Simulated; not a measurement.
# Li4Fe2Si2O8, r2SCAN: a self-consistent calculation at fixed positions

Program: an electronic-structure code (development build), plane waves with its own PAW datasets. The cell is strained, with displaced atoms. It was generated, and needn't be a real material.

## Input

Lengths are in Å, energies in eV and positions fractional. Keys for the starting density, mixing and convergence are left out.

```yaml
crystal:
  lattice:
    - [6.406253, 0.074861, 0.095993]
    - [0.063816, 5.273218, -0.156239]
    - [0.07603, -0.145166, 5.109306]
  atoms:
    - { symbol: Li, position: [0.243115, 0.328601, 0.005925] }
    - { symbol: Li, position: [0.252017, 0.669685, 0.511722] }
    - { symbol: Li, position: [0.753519, 0.329282, 0.008473] }
    - { symbol: Li, position: [0.748987, 0.666221, 0.513291] }
    - { symbol: Fe, position: [0.499096, 0.829659, 0.998661] }
    - { symbol: Fe, position: [0.995734, 0.165281, 0.498811] }
    - { symbol: Si, position: [0.992929, 0.83246, 0.007006] }
    - { symbol: Si, position: [0.50256, 0.167701, 0.504597] }
    - { symbol: O, position: [0.216679, 0.675814, 0.902873] }
    - { symbol: O, position: [0.281737, 0.308707, 0.390454] }
    - { symbol: O, position: [0.780896, 0.685952, 0.897052] }
    - { symbol: O, position: [0.715976, 0.313641, 0.39641] }
    - { symbol: O, position: [0.997952, 0.12871, 0.92599] }
    - { symbol: O, position: [0.494724, 0.878462, 0.42679] }
    - { symbol: O, position: [0.49599, 0.178823, 0.843226] }
    - { symbol: O, position: [0.001518, 0.831626, 0.340741] }
kpoints:
  mp_grid: { grid: [3, 4, 4], shift: [0.0, 0.5, 0.5] }
magnetization:
  spin_polarized: false
scf:
  occupations: { method: fermi_dirac }
  lower_state_search: "off"
hamiltonian:
  pseudopotentials: { kind: paw }
  xc: r2scan
basis:
  ecutwfc: 500
```

## Result

- Free energy: -15629.4992 eV per cell, -976.8437 eV per atom (its zero depends on the PAW datasets)
- Energy extrapolated to zero smearing: -15629.4426 eV per cell
- Valence electrons: 100
- k-points at the start of the run: 24
- Spin: not polarised

Electrons near each atom are the smooth valence density's integral over a sphere (radii in Å: Li 1.40, Fe 1.40, Si 1.40, O 0.95). The spheres may overlap, only waves up to 11 Å⁻¹ are summed, and the values aren't ionic charges.

| Atom | Electrons |
|---|---|
| Li 1 | 3.72 |
| Li 2 | 3.47 |
| Li 3 | 3.60 |
| Li 4 | 3.49 |
| Fe 5 | 15.46 |
| Fe 6 | 15.61 |
| Si 7 | 6.45 |
| Si 8 | 6.69 |
| O 9 | 5.82 |
| O 10 | 5.80 |
| O 11 | 5.84 |
| O 12 | 5.83 |
| O 13 | 5.83 |
| O 14 | 5.89 |
| O 15 | 5.79 |
| O 16 | 5.83 |

Long-wave Fourier components of the smooth valence density, as its integral over the cell times exp(-iG·r), in electrons:

| h k l | d, Å | Re | Im |
|---|---|---|---|
| 1 0 0 | 6.403 | 0.03 | 0.12 |
| 0 1 0 | 5.265 | 15.8 | -0.45 |
| 0 0 1 | 5.101 | 0.37 | -0.25 |
| 1 1 0 | 4.118 | 0.56 | -13.7 |
| 1 0 1 | 4.051 | -15.6 | -2.25 |
| 1 -1 0 | 4.018 | 0.14 | 14.0 |
| 1 0 -1 | 3.931 | -14.8 | 1.40 |
| 0 1 -1 | 3.776 | -0.08 | 21.2 |
| 0 1 1 | 3.561 | -1.97 | 19.4 |
| 1 -1 1 | 3.259 | -8.13 | -0.83 |
| 1 1 -1 | 3.245 | -8.77 | 2.03 |
| 2 0 0 | 3.201 | 19.0 | 1.08 |
| 1 1 1 | 3.164 | -8.84 | -1.79 |
| 1 -1 -1 | 3.062 | -7.45 | 2.06 |

This state isn't known to be the ground state.
